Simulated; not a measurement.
# Sn3Lu3Pd6, a composed functional: a self-consistent calculation at fixed positions

Program: an electronic-structure code (development build), plane waves with its own PAW datasets. The cell is a slab in vacuum. It was generated, and needn't be a real material.

## Input

Lengths are in Å, energies in eV and positions fractional. Keys for the starting density, mixing and convergence are left out.

```yaml
crystal:
  lattice:
    - [4.702653, 0.0, 0.0]
    - [2.272179, 4.042424, 0.0]
    - [0.0, 0.0, 27.62086837]
  atoms:
    - { symbol: Sn, position: [0.532513, 0.525942, 0.30773833] }
    - { symbol: Sn, position: [0.880767, 0.872547, 0.44939774] }
    - { symbol: Sn, position: [0.207318, 0.198285, 0.58546725] }
    - { symbol: Lu, position: [0.190807, 0.22815, 0.38365204] }
    - { symbol: Lu, position: [0.538491, 0.544262, 0.51528142] }
    - { symbol: Lu, position: [0.882815, 0.851352, 0.65517492] }
    - { symbol: Pd, position: [0.551778, 0.52602, 0.41692697] }
    - { symbol: Pd, position: [0.891625, 0.865744, 0.55151125] }
    - { symbol: Pd, position: [0.248597, 0.21328, 0.69226167] }
    - { symbol: Pd, position: [0.891709, 0.874191, 0.34375986] }
    - { symbol: Pd, position: [0.216121, 0.194357, 0.48406998] }
    - { symbol: Pd, position: [0.571921, 0.537283, 0.61976683] }
kpoints:
  mp_grid: { grid: [5, 5, 1], shift: [0.0, 0.0, 0.0] }
magnetization:
  spin_polarized: false
scf:
  occupations: { method: fermi_dirac, width: 0.0551 }
  lower_state_search: "off"
hamiltonian:
  pseudopotentials: { kind: paw }
  xc: { exchange: { rpw86: 0.36, slater: 0.64 }, correlation: lyp }
efield:
  axis: 3
  dipole_correction: true
  amplitude: -0.174
basis:
  ecutwfc: 420
```

## Result

- Free energy: -102579.5635 eV per cell, -8548.2970 eV per atom (its zero depends on the PAW datasets)
- Energy extrapolated to zero smearing: -102579.5224 eV per cell
- Valence electrons: 225
- k-points at the start of the run: 13
- Spin: not polarised

Electrons near each atom are the smooth valence density's integral over a sphere (radii in Å: Sn 1.40, Lu 1.40, Pd 1.40). The spheres may overlap, only waves up to 11 Å⁻¹ are summed, and the values aren't ionic charges.

| Atom | Electrons |
|---|---|
| Sn 1 | 12.14 |
| Sn 2 | 12.42 |
| Sn 3 | 12.38 |
| Lu 4 | 22.99 |
| Lu 5 | 23.09 |
| Lu 6 | 22.92 |
| Pd 7 | 17.44 |
| Pd 8 | 17.41 |
| Pd 9 | 17.14 |
| Pd 10 | 17.28 |
| Pd 11 | 17.46 |
| Pd 12 | 17.35 |

Long-wave Fourier components of the smooth valence density, as its integral over the cell times exp(-iG·r), in electrons:

| h k l | d, Å | Re | Im |
|---|---|---|---|
| 0 0 1 | 27.621 | -167 | 5.24 |
| 0 0 2 | 13.810 | 46.2 | -2.82 |
| 0 0 3 | 9.207 | 35.5 | -5.10 |
| 0 0 4 | 6.905 | -33.8 | 8.68 |
| 0 0 5 | 5.524 | -9.48 | -1.80 |
| 0 0 6 | 4.604 | 32.7 | -10.9 |
| 1 0 0 | 4.099 | 1.78 | -0.69 |
| 1 0 1 | 4.055 | 0.73 | 5.46 |
| 1 0 -1 | 4.055 | 1.54 | -6.16 |
| 0 1 0 | 4.042 | -4.62 | 0.20 |
| 1 1 0 | 4.030 | -0.99 | 2.67 |
| 0 1 1 | 4.000 | 3.40 | 8.64 |
| 0 1 -1 | 4.000 | 8.97 | -10.3 |
| 1 1 1 | 3.988 | -9.65 | -10.3 |

This state isn't known to be the ground state.
